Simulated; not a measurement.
# Bi2Fe2O6, PBE: a self-consistent calculation at fixed positions

Program: an electronic-structure code (development build), plane waves with its own PAW datasets. The cell matches entry 4333972 of the Crystallography Open Database, at 0.996 times its volume per atom.

## Input

Lengths are in Å, energies in eV and positions fractional. Keys for the starting density, mixing and convergence are left out.

```yaml
crystal:
  lattice:
    - [5.5691882, 0.0, 0.0]
    - [2.78464403, 4.88358757, 0.0]
    - [2.78469396, 1.5886202, 4.55410382]
  atoms:
    - { symbol: Bi, position: [0.34877, 0.54186, 0.19567], spin: 0.0 }
    - { symbol: Bi, position: [0.8489, 0.0422, 0.6957], spin: 0.0 }
    - { symbol: Fe, position: [0.1307, 0.2047, 0.9721], spin: 4.0 }
    - { symbol: Fe, position: [0.6265, 0.7033, 0.4757], spin: 4.0 }
    - { symbol: O, position: [0.81, 0.408, 0.798], spin: 0.0 }
    - { symbol: O, position: [0.423, 0.393, 0.648], spin: 0.0 }
    - { symbol: O, position: [0.465, 0.903, 0.161], spin: 0.0 }
    - { symbol: O, position: [0.97, 0.4, 0.263], spin: 0.0 }
    - { symbol: O, position: [0.332, 0.888, 0.764], spin: 0.0 }
    - { symbol: O, position: [0.912, 0.885, 0.319], spin: 0.0 }
kpoints:
  mp_grid: { grid: [4, 4, 4], shift: [0.0, 0.0, 0.0] }
magnetization:
  spin_polarized: true
scf:
  occupations: { method: fermi_dirac }
hamiltonian:
  pseudopotentials: { kind: paw }
  xc: pbe
basis:
  ecutwfc: 420
```

## Result

- Free energy: -37155.8033 eV per cell, -3715.5803 eV per atom (its zero depends on the PAW datasets)
- Energy extrapolated to zero smearing: -37155.7977 eV per cell
- Valence electrons: 98
- k-points at the start of the run: 36
- Spin: collinear
- Total spin moment of the cell: about 0.0 μB

Electrons near each atom are the smooth valence density's integral over a sphere (radii in Å: Bi 1.40, Fe 1.40, O 0.95). The spheres may overlap, only waves up to 11 Å⁻¹ are summed, and the values aren't ionic charges. The spin moments are the program's own, from other spheres that don't overlap.

| Atom | Electrons | Spin moment, μB |
|---|---|---|
| Bi 1 | 12.71 | 0.00 |
| Bi 2 | 12.67 | 0.00 |
| Fe 3 | 15.70 | 3.48 |
| Fe 4 | 16.09 | -3.40 |
| O 5 | 5.67 | 0.06 |
| O 6 | 5.68 | 0.06 |
| O 7 | 5.67 | -0.06 |
| O 8 | 5.67 | 0.07 |
| O 9 | 5.68 | -0.07 |
| O 10 | 5.67 | -0.07 |

Long-wave Fourier components of the smooth valence density, as its integral over the cell times exp(-iG·r), in electrons:

| h k l | d, Å | Re | Im |
|---|---|---|---|
| 0 1 0 | 4.611 | -0.64 | 0.60 |
| 1 1 1 | 4.554 | 0.45 | 0.26 |
| 1 0 0 | 4.554 | -1.06 | 0.23 |
| 0 0 1 | 4.554 | -1.02 | 0.29 |
| 0 1 1 | 3.957 | 16.5 | -7.76 |
| 1 0 1 | 3.956 | 3.76 | -18.2 |
| 1 1 0 | 3.956 | 1.24 | -17.6 |
| 1 2 1 | 2.811 | -25.4 | 13.7 |
| 1 -1 0 | 2.811 | 17.5 | 21.5 |
| 0 1 -1 | 2.810 | -7.24 | -26.8 |
| 1 1 2 | 2.785 | -4.23 | -25.0 |
| 1 0 -1 | 2.785 | 15.3 | -21.5 |
| 2 1 1 | 2.785 | -24.5 | -9.57 |
| 0 2 1 | 2.400 | 0.46 | -0.84 |

This state isn't known to be the ground state.
